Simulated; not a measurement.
# TmAuBi, PBE: a self-consistent calculation at fixed positions

Program: an electronic-structure code (development build), plane waves with its own PAW datasets. The cell is a known structure type with other elements put in, then strained and with its atoms displaced. It was generated, and needn't be a real material.

## Input

Lengths are in Å, energies in eV and positions fractional. Keys for the starting density, mixing and convergence are left out.

```yaml
crystal:
  lattice:
    - [0.091929, 3.5266, 3.304551]
    - [3.404241, 0.139756, 3.256725]
    - [3.497548, 3.572081, 0.046449]
  atoms:
    - { symbol: Tm, position: [0.01739, 0.986801, 0.986529] }
    - { symbol: Au, position: [0.233324, 0.217281, 0.278862] }
    - { symbol: Bi, position: [0.478772, 0.527153, 0.495635] }
kpoints:
  mp_grid: { grid: [5, 5, 5], shift: [0.5, 0.0, 0.0] }
magnetization:
  spin_polarized: false
scf:
  occupations: { method: fermi_dirac }
  lower_state_search: "off"
hamiltonian:
  pseudopotentials: { kind: paw }
  xc: pbe
basis:
  ecutwfc: 420
```

## Result

- Free energy: -38459.0108 eV per cell, -12819.6703 eV per atom (its zero depends on the PAW datasets)
- Energy extrapolated to zero smearing: -38458.8275 eV per cell
- Valence electrons: 57
- k-points at the start of the run: 63
- Spin: not polarised

Electrons near each atom are the smooth valence density's integral over a sphere (radii in Å: Tm 1.40, Au 1.40, Bi 1.40). The spheres may overlap, only waves up to 11 Å⁻¹ are summed, and the values aren't ionic charges.

| Atom | Electrons |
|---|---|
| Tm 1 | 20.96 |
| Au 2 | 18.03 |
| Bi 3 | 13.00 |

Long-wave Fourier components of the smooth valence density, as its integral over the cell times exp(-iG·r), in electrons:

| h k l | d, Å | Re | Im |
|---|---|---|---|
| 1 1 1 | 4.002 | 6.05 | 15.4 |
| 0 0 1 | 3.929 | 5.29 | -12.7 |
| 1 0 0 | 3.867 | 9.39 | -17.3 |
| 0 1 0 | 3.794 | 10.8 | -10.5 |
| 1 0 1 | 3.475 | 13.0 | 2.05 |
| 0 1 1 | 3.401 | 12.6 | 1.25 |
| 1 1 0 | 3.256 | 13.1 | -4.57 |
| 1 1 2 | 2.499 | 29.8 | 1.60 |
| 2 1 1 | 2.410 | 28.6 | 2.17 |
| 1 -1 0 | 2.368 | 27.8 | -1.79 |
| 1 0 -1 | 2.354 | 27.5 | 0.55 |
| 1 2 1 | 2.350 | 27.4 | 3.83 |
| 0 1 -1 | 2.344 | 27.2 | 2.25 |
| 2 1 2 | 2.127 | 7.97 | -7.98 |

This state isn't known to be the ground state.
